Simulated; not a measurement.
# Ti2Pr2Ge2Pb2F2Cl2, r2SCAN: a self-consistent calculation at fixed positions

Program: an electronic-structure code (development build), plane waves with its own PAW datasets. The cell is a stack of two films. It was generated, and needn't be a real material.

## Input

Lengths are in Å, energies in eV and positions fractional. Keys for the starting density, mixing and convergence are left out.

```yaml
crystal:
  lattice:
    - [8.162567, -0.045698, 0.104326]
    - [0.023304, -4.169416, -0.018122]
    - [0.107994, 0.036786, 8.418248]
  atoms:
    - { symbol: Ti, position: [0.160066, 0.994767, 0.449816] }
    - { symbol: Ti, position: [0.269375, 0.465896, 0.211845] }
    - { symbol: Pr, position: [0.003736, 0.958497, 0.037849] }
    - { symbol: Pr, position: [0.671465, 0.484972, 0.147016] }
    - { symbol: Ge, position: [0.470807, 0.022787, 0.322] }
    - { symbol: Ge, position: [0.998981, 0.498366, 0.345841] }
    - { symbol: Pb, position: [0.875581, 0.028599, 0.661489] }
    - { symbol: Pb, position: [0.500787, 0.482168, 0.880421] }
    - { symbol: F, position: [0.336705, 0.008345, 0.659544] }
    - { symbol: F, position: [0.00225, 0.522092, 0.883494] }
    - { symbol: Cl, position: [0.673113, 0.510976, 0.657279] }
    - { symbol: Cl, position: [0.686896, 0.026299, 0.876218] }
kpoints:
  mp_grid: { grid: [3, 4, 2], shift: [0.5, 0.0, 0.0] }
magnetization:
  spin_polarized: false
scf:
  occupations: { method: fermi_dirac }
  lower_state_search: standard
hamiltonian:
  pseudopotentials: { kind: paw }
  xc: r2scan
basis:
  ecutwfc: 500
```

## Result

- Free energy: -55137.2787 eV per cell, -4594.7732 eV per atom (its zero depends on the PAW datasets)
- Energy extrapolated to zero smearing: -55136.8691 eV per cell
- Valence electrons: 134
- k-points at the start of the run: 14
- Spin: not polarised

Electrons near each atom are the smooth valence density's integral over a sphere (radii in Å: Ti 1.40, Pr 1.40, Ge 1.40, Pb 1.40, F 0.96, Cl 1.28). The spheres may overlap, only waves up to 11 Å⁻¹ are summed, and the values aren't ionic charges.

| Atom | Electrons |
|---|---|
| Ti 1 | 10.68 |
| Ti 2 | 10.76 |
| Pr 3 | 10.45 |
| Pr 4 | 10.62 |
| Ge 5 | 12.89 |
| Ge 6 | 13.12 |
| Pb 7 | 12.09 |
| Pb 8 | 12.29 |
| F 9 | 6.64 |
| F 10 | 6.72 |
| Cl 11 | 6.44 |
| Cl 12 | 6.57 |

Long-wave Fourier components of the smooth valence density, as its integral over the cell times exp(-iG·r), in electrons:

| h k l | d, Å | Re | Im |
|---|---|---|---|
| 0 0 1 | 8.416 | 1.65 | -9.48 |
| 1 0 0 | 8.160 | 4.86 | 1.49 |
| 1 0 1 | 5.935 | -24.2 | 10.1 |
| 1 0 -1 | 5.785 | 11.1 | 13.1 |
| 0 0 2 | 4.208 | -14.6 | 11.1 |
| 0 1 0 | 4.169 | -0.41 | -4.82 |
| 2 0 0 | 4.080 | 20.0 | -1.04 |
| 1 0 2 | 3.780 | 22.5 | -1.58 |
| 0 1 -1 | 3.749 | -18.2 | -8.93 |
| 1 1 0 | 3.730 | 1.17 | -1.20 |
| 0 1 1 | 3.723 | -20.6 | 12.2 |
| 2 0 1 | 3.709 | -1.32 | -10.2 |
| 1 0 -2 | 3.701 | 5.12 | -0.09 |
| 1 -1 0 | 3.696 | 0.97 | -11.1 |

This state isn't known to be the ground state.
